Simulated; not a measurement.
# Bi4Fe4O12, PBE +U: a self-consistent calculation at fixed positions

Program: an electronic-structure code (development build), plane waves with its own PAW datasets. The cell matches entry 2102909 of the Crystallography Open Database, at 0.996 times its volume per atom.

## Input

Lengths are in Å, energies in eV and positions fractional. Keys for the starting density, mixing and convergence are left out.

```yaml
crystal:
  lattice:
    - [0.0, 3.21637961, 9.23312867]
    - [-2.78546059, -1.60817982, 9.23312867]
    - [2.78546059, -1.60817982, 9.23312867]
  atoms:
    - { symbol: Bi, position: [0.0, 0.0, 0.0] }
    - { symbol: Bi, position: [0.5, 0.5, 0.5] }
    - { symbol: Bi, position: [0.25, 0.25, 0.25] }
    - { symbol: Bi, position: [0.75, 0.75, 0.75] }
    - { symbol: Fe, position: [0.110105, 0.110105, 0.110105] }
    - { symbol: Fe, position: [0.610105, 0.610105, 0.610105] }
    - { symbol: Fe, position: [0.360105, 0.360105, 0.360105] }
    - { symbol: Fe, position: [0.860105, 0.860105, 0.860105] }
    - { symbol: O, position: [0.494015, 0.029015, 0.904715] }
    - { symbol: O, position: [0.994015, 0.529015, 0.404715] }
    - { symbol: O, position: [0.404715, 0.994015, 0.529015] }
    - { symbol: O, position: [0.904715, 0.494015, 0.029015] }
    - { symbol: O, position: [0.029015, 0.904715, 0.494015] }
    - { symbol: O, position: [0.529015, 0.404715, 0.994015] }
    - { symbol: O, position: [0.279015, 0.744015, 0.154715] }
    - { symbol: O, position: [0.779015, 0.244015, 0.654715] }
    - { symbol: O, position: [0.244015, 0.654715, 0.779015] }
    - { symbol: O, position: [0.744015, 0.154715, 0.279015] }
    - { symbol: O, position: [0.154715, 0.279015, 0.744015] }
    - { symbol: O, position: [0.654715, 0.779015, 0.244015] }
kpoints:
  mp_grid: { grid: [4, 4, 4], shift: [0.0, 0.0, 0.0] }
magnetization:
  spin_polarized: true
scf:
  occupations: { method: fermi_dirac }
hamiltonian:
  pseudopotentials: { kind: paw }
  xc: pbe
  hubbard:
    projectors: all-electron-ortho-atomic
    sites: [{ species: Fe, l: d, u_eff: 2.89 }]
basis:
  ecutwfc: 420
```

## Result

- Free energy: -74306.8070 eV per cell, -3715.3403 eV per atom (its zero depends on the PAW datasets)
- Energy extrapolated to zero smearing: -74306.8069 eV per cell
- Valence electrons: 196
- k-points at the start of the run: 36 (the crystal's symmetry wasn't imposed)
- Spin: collinear
- Total spin moment of the cell: about 0.0 μB

Electrons near each atom are the smooth valence density's integral over a sphere (radii in Å: Bi 1.40, Fe 1.40, O 0.95). The spheres may overlap, only waves up to 11 Å⁻¹ are summed, and the values aren't ionic charges. The spin moments are the program's own, from other spheres that don't overlap.

| Atom | Electrons | Spin moment, μB |
|---|---|---|
| Bi 1 | 12.67 | 0.00 |
| Bi 2 | 12.67 | 0.00 |
| Bi 3 | 12.67 | 0.00 |
| Bi 4 | 12.67 | 0.00 |
| Fe 5 | 15.88 | 3.72 |
| Fe 6 | 15.88 | 3.72 |
| Fe 7 | 15.88 | -3.72 |
| Fe 8 | 15.88 | -3.72 |
| O 9 | 5.69 | 0.05 |
| O 10 | 5.69 | 0.05 |
| O 11 | 5.69 | 0.05 |
| O 12 | 5.69 | 0.05 |
| O 13 | 5.69 | 0.05 |
| O 14 | 5.69 | 0.05 |
| O 15 | 5.69 | -0.05 |
| O 16 | 5.69 | -0.05 |
| O 17 | 5.69 | -0.05 |
| O 18 | 5.69 | -0.05 |
| O 19 | 5.69 | -0.05 |
| O 20 | 5.69 | -0.05 |

Long-wave Fourier components of the smooth valence density, as its integral over the cell times exp(-iG·r), in electrons:

| h k l | d, Å | Re | Im |
|---|---|---|---|
| 2 1 1 | 3.959 | -19.5 | -32.2 |
| 1 1 2 | 3.959 | -19.5 | -32.2 |
| 1 2 1 | 3.959 | -19.5 | -32.2 |
| 3 3 2 | 2.813 | 52.1 | 17.2 |
| 3 2 3 | 2.813 | 52.1 | 17.2 |
| 2 3 3 | 2.813 | 52.1 | 17.2 |
| 1 0 -1 | 2.785 | 52.7 | 0.00 |
| 1 -1 0 | 2.785 | 52.7 | 0.00 |
| 0 1 -1 | 2.785 | 52.7 | 0.00 |
| 3 1 2 | 2.385 | 17.2 | -13.3 |
| 3 2 1 | 2.385 | -17.2 | 13.3 |
| 2 1 3 | 2.385 | -17.2 | 13.3 |
| 2 3 1 | 2.385 | 17.2 | -13.3 |
| 1 2 3 | 2.385 | 17.2 | -13.3 |

This state isn't known to be the ground state.
